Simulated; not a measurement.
# SnTl2As2S6P, r2SCAN: a self-consistent calculation at fixed positions

Program: an electronic-structure code (development build), plane waves with its own PAW datasets. The cell is a crystal's, with a point defect. It was generated, and needn't be a real material.

## Input

Lengths are in Å, energies in eV and positions fractional. Keys for the starting density, mixing and convergence are left out.

```yaml
crystal:
  lattice:
    - [6.905893, -0.130267, 0.140087]
    - [-3.565761, 5.958431, 0.19074]
    - [0.150237, 0.322945, 7.221742]
  atoms:
    - { symbol: Sn, position: [0.986552, 0.990519, 0.010612] }
    - { symbol: Tl, position: [0.349078, 0.66669, 0.386786] }
    - { symbol: Tl, position: [0.650109, 0.317086, 0.62239] }
    - { symbol: As, position: [0.325195, 0.65388, 0.936643] }
    - { symbol: As, position: [0.674979, 0.349535, 0.064328] }
    - { symbol: S, position: [0.202545, 0.336585, 0.772103] }
    - { symbol: S, position: [0.657793, 0.861274, 0.762526] }
    - { symbol: S, position: [0.134566, 0.804305, 0.765176] }
    - { symbol: S, position: [0.797627, 0.669438, 0.234785] }
    - { symbol: S, position: [0.338778, 0.135301, 0.228086] }
    - { symbol: S, position: [0.869166, 0.20346, 0.242465] }
    - { symbol: P, position: [0.953301, 0.916444, 0.530884] }
kpoints:
  mp_grid: { grid: [3, 3, 3], shift: [0.5, 0.5, 0.0] }
magnetization:
  spin_polarized: false
scf:
  occupations: { method: fermi_dirac }
  lower_state_search: "off"
hamiltonian:
  pseudopotentials: { kind: paw }
  xc: r2scan
basis:
  ecutwfc: 500
```

## Result

- Free energy: -44879.6077 eV per cell, -3739.9673 eV per atom (its zero depends on the PAW datasets)
- Energy extrapolated to zero smearing: -44879.5268 eV per cell
- Valence electrons: 111
- k-points at the start of the run: 14
- Spin: not polarised

Electrons near each atom are the smooth valence density's integral over a sphere (radii in Å: Sn 1.40, Tl 1.40, As 1.40, S 1.32, P 1.39). The spheres may overlap, only waves up to 11 Å⁻¹ are summed, and the values aren't ionic charges.

| Atom | Electrons |
|---|---|
| Sn 1 | 12.18 |
| Tl 2 | 11.12 |
| Tl 3 | 11.13 |
| As 4 | 14.06 |
| As 5 | 14.04 |
| S 6 | 5.28 |
| S 7 | 5.35 |
| S 8 | 5.27 |
| S 9 | 5.37 |
| S 10 | 5.32 |
| S 11 | 5.20 |
| P 12 | 4.08 |

Long-wave Fourier components of the smooth valence density, as its integral over the cell times exp(-iG·r), in electrons:

| h k l | d, Å | Re | Im |
|---|---|---|---|
| 0 0 1 | 7.195 | 19.9 | 0.34 |
| 1 -1 0 | 6.056 | -2.04 | -0.16 |
| 0 1 0 | 5.872 | -5.52 | 2.22 |
| 1 0 0 | 5.844 | -5.07 | 1.85 |
| 0 1 1 | 4.764 | -2.02 | -0.59 |
| 1 0 1 | 4.730 | 11.1 | -0.78 |
| 1 -1 -1 | 4.652 | 7.84 | 0.89 |
| 1 -1 1 | 4.615 | 0.55 | -0.98 |
| 1 0 -1 | 4.365 | 0.68 | 0.27 |
| 0 1 -1 | 4.361 | 5.05 | -1.12 |
| 0 0 2 | 3.598 | 8.19 | -2.10 |
| 1 -2 0 | 3.466 | 40.9 | -3.44 |
| 2 -1 0 | 3.449 | 41.6 | 0.66 |
| 1 1 0 | 3.346 | 39.7 | 3.11 |

This state isn't known to be the ground state.
